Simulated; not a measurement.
# I6Tl3S18, a composed functional: a self-consistent calculation at fixed positions

Program: an electronic-structure code (development build), plane waves with its own PAW datasets. The cell is a slab in vacuum. It was generated, and needn't be a real material.

## Input

Lengths are in Å, energies in eV and positions fractional. Keys for the starting density, mixing and convergence are left out.

```yaml
crystal:
  lattice:
    - [6.978767, 0.0, 0.0]
    - [3.501884, -11.024293, 0.0]
    - [0.0, 0.0, 20.6276]
  atoms:
    - { symbol: I, position: [0.189401, 0.358244, 0.068602] }
    - { symbol: I, position: [0.857762, 0.347595, 0.217697] }
    - { symbol: I, position: [0.524033, 0.343549, 0.387567] }
    - { symbol: I, position: [0.539532, 0.636673, 0.055121] }
    - { symbol: I, position: [0.187839, 0.665013, 0.215498] }
    - { symbol: I, position: [0.866971, 0.650125, 0.380325] }
    - { symbol: Tl, position: [0.706748, 0.990966, 0.135569] }
    - { symbol: Tl, position: [0.348531, 0.002484, 0.307268] }
    - { symbol: Tl, position: [0.010863, 0.997375, 0.472536] }
    - { symbol: S, position: [0.906723, 0.551058, 0.136613] }
    - { symbol: S, position: [0.557634, 0.556715, 0.297256] }
    - { symbol: S, position: [0.239716, 0.565529, 0.459305] }
    - { symbol: S, position: [0.45848, 0.455256, 0.133329] }
    - { symbol: S, position: [0.107343, 0.465618, 0.299191] }
    - { symbol: S, position: [0.792939, 0.446025, 0.469864] }
    - { symbol: S, position: [0.610578, 0.203354, 0.025309] }
    - { symbol: S, position: [0.268192, 0.203285, 0.181533] }
    - { symbol: S, position: [0.934378, 0.206286, 0.340719] }
    - { symbol: S, position: [0.948938, 0.197965, 0.100032] }
    - { symbol: S, position: [0.595917, 0.203324, 0.260033] }
    - { symbol: S, position: [0.245723, 0.205937, 0.42382] }
    - { symbol: S, position: [0.136444, 0.775672, 0.093098] }
    - { symbol: S, position: [0.787384, 0.807075, 0.261317] }
    - { symbol: S, position: [0.436161, 0.800753, 0.428558] }
    - { symbol: S, position: [0.808081, 0.810685, 0.016378] }
    - { symbol: S, position: [0.479429, 0.813763, 0.180635] }
    - { symbol: S, position: [0.143021, 0.779141, 0.342022] }
kpoints:
  mp_grid: { grid: [3, 2, 1], shift: [0.0, 0.5, 0.0] }
magnetization:
  spin_polarized: false
scf:
  occupations: { method: fermi_dirac }
  lower_state_search: "off"
hamiltonian:
  pseudopotentials: { kind: paw }
  xc: { exchange: r2scan, correlation: pbesol }
basis:
  ecutwfc: 500
```

## Result

- Free energy: -95968.4863 eV per cell, -3554.3884 eV per atom (its zero depends on the PAW datasets)
- Energy extrapolated to zero smearing: -95968.1009 eV per cell
- Valence electrons: 249
- k-points at the start of the run: 3
- Spin: not polarised

Electrons near each atom are the smooth valence density's integral over a sphere (radii in Å: I 1.40, Tl 1.40, S 1.32). The spheres may overlap, only waves up to 11 Å⁻¹ are summed, and the values aren't ionic charges.

| Atom | Electrons |
|---|---|
| I 1 | 14.79 |
| I 2 | 14.69 |
| I 3 | 14.70 |
| I 4 | 14.82 |
| I 5 | 14.73 |
| I 6 | 14.69 |
| Tl 7 | 11.08 |
| Tl 8 | 11.08 |
| Tl 9 | 11.07 |
| S 10 | 4.94 |
| S 11 | 4.91 |
| S 12 | 4.85 |
| S 13 | 4.96 |
| S 14 | 4.94 |
| S 15 | 4.84 |
| S 16 | 4.88 |
| S 17 | 4.97 |
| S 18 | 4.94 |
| S 19 | 4.91 |
| S 20 | 4.95 |
| S 21 | 4.93 |
| S 22 | 4.93 |
| S 23 | 4.96 |
| S 24 | 4.92 |
| S 25 | 4.88 |
| S 26 | 4.94 |
| S 27 | 4.96 |

Long-wave Fourier components of the smooth valence density, as its integral over the cell times exp(-iG·r), in electrons:

| h k l | d, Å | Re | Im |
|---|---|---|---|
| 0 0 1 | 20.628 | 5.72 | -160 |
| 0 1 0 | 11.024 | -32.5 | 1.83 |
| 0 0 2 | 10.314 | -4.22 | -4.58 |
| 0 1 1 | 9.723 | -7.21 | 23.1 |
| 0 1 -1 | 9.723 | -8.10 | -21.1 |
| 0 1 2 | 7.532 | -1.42 | 2.66 |
| 0 1 -2 | 7.532 | 1.06 | -2.12 |
| 0 0 3 | 6.876 | 1.27 | -52.4 |
| 1 1 0 | 6.656 | 2.18 | 2.52 |
| 1 0 0 | 6.651 | 3.51 | 0.70 |
| 1 1 1 | 6.334 | -10.8 | 6.67 |
| 1 1 -1 | 6.334 | -12.7 | 2.63 |
| 1 0 1 | 6.330 | -12.6 | 1.00 |
| 1 0 -1 | 6.330 | -10.5 | 6.26 |

This state isn't known to be the ground state.
